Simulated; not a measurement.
# SnMnF6, r2SCAN: a self-consistent calculation at fixed positions

Program: an electronic-structure code (development build), plane waves with its own PAW datasets. The cell is strained, with displaced atoms. It was generated, and needn't be a real material.

## Input

Lengths are in Å, energies in eV and positions fractional. Keys for the starting density, mixing and convergence are left out.

```yaml
crystal:
  lattice:
    - [2.725905, 4.707904, -0.009922]
    - [-2.72444, 4.707058, -0.043716]
    - [0.028945, -3.165293, 4.741554]
  atoms:
    - { symbol: Sn, position: [0.999354, 0.000819, 0.993185] }
    - { symbol: Mn, position: [0.488114, 0.495324, 0.502267] }
    - { symbol: F, position: [0.428505, 0.802262, 0.242591] }
    - { symbol: F, position: [0.009651, 0.426302, 0.252664] }
    - { symbol: F, position: [0.807461, 0.019346, 0.239664] }
    - { symbol: F, position: [0.57256, 0.190215, 0.756973] }
    - { symbol: F, position: [0.002513, 0.57371, 0.765404] }
    - { symbol: F, position: [0.174936, 0.986005, 0.728236] }
kpoints:
  mp_grid: { grid: [4, 4, 4], shift: [0.5, 0.5, 0.5] }
magnetization:
  spin_polarized: true
scf:
  occupations: { method: fermi_dirac }
hamiltonian:
  pseudopotentials: { kind: paw }
  xc: r2scan
basis:
  ecutwfc: 500
```

## Result

- Free energy: -14803.5479 eV per cell, -1850.4435 eV per atom (its zero depends on the PAW datasets)
- Energy extrapolated to zero smearing: -14803.5479 eV per cell
- Valence electrons: 71
- k-points at the start of the run: 32
- Spin: collinear
- Total spin moment of the cell: about 5.0 μB

Electrons near each atom are the smooth valence density's integral over a sphere (radii in Å: Sn 1.40, Mn 1.40, F 0.96). The spheres may overlap, only waves up to 11 Å⁻¹ are summed, and the values aren't ionic charges. The spin moments are the program's own, from other spheres that don't overlap.

| Atom | Electrons | Spin moment, μB |
|---|---|---|
| Sn 1 | 12.31 | 0.00 |
| Mn 2 | 13.25 | 4.55 |
| F 3 | 6.68 | 0.01 |
| F 4 | 6.69 | 0.01 |
| F 5 | 6.70 | 0.01 |
| F 6 | 6.69 | 0.01 |
| F 7 | 6.70 | 0.01 |
| F 8 | 6.68 | 0.01 |

Long-wave Fourier components of the smooth valence density, as its integral over the cell times exp(-iG·r), in electrons:

| h k l | d, Å | Re | Im |
|---|---|---|---|
| 0 0 1 | 4.723 | -1.14 | 0.52 |
| 1 0 0 | 4.483 | 4.62 | -1.03 |
| 1 1 -1 | 4.482 | 4.71 | -0.82 |
| 0 1 0 | 4.453 | 3.85 | -0.50 |
| 0 1 -1 | 3.956 | 15.5 | -0.01 |
| 1 0 -1 | 3.918 | 15.1 | 1.16 |
| 1 1 0 | 3.900 | 17.1 | 1.89 |
| 1 1 -2 | 2.846 | 22.7 | 2.17 |
| 1 0 1 | 2.840 | 22.1 | 2.45 |
| 0 1 1 | 2.810 | 20.9 | 0.86 |
| 1 -1 0 | 2.725 | 3.54 | 1.29 |
| 2 1 -1 | 2.720 | 3.48 | 1.41 |
| 1 2 -1 | 2.719 | 3.48 | 1.72 |
| 0 1 -2 | 2.447 | -7.10 | 1.86 |

This state isn't known to be the ground state.
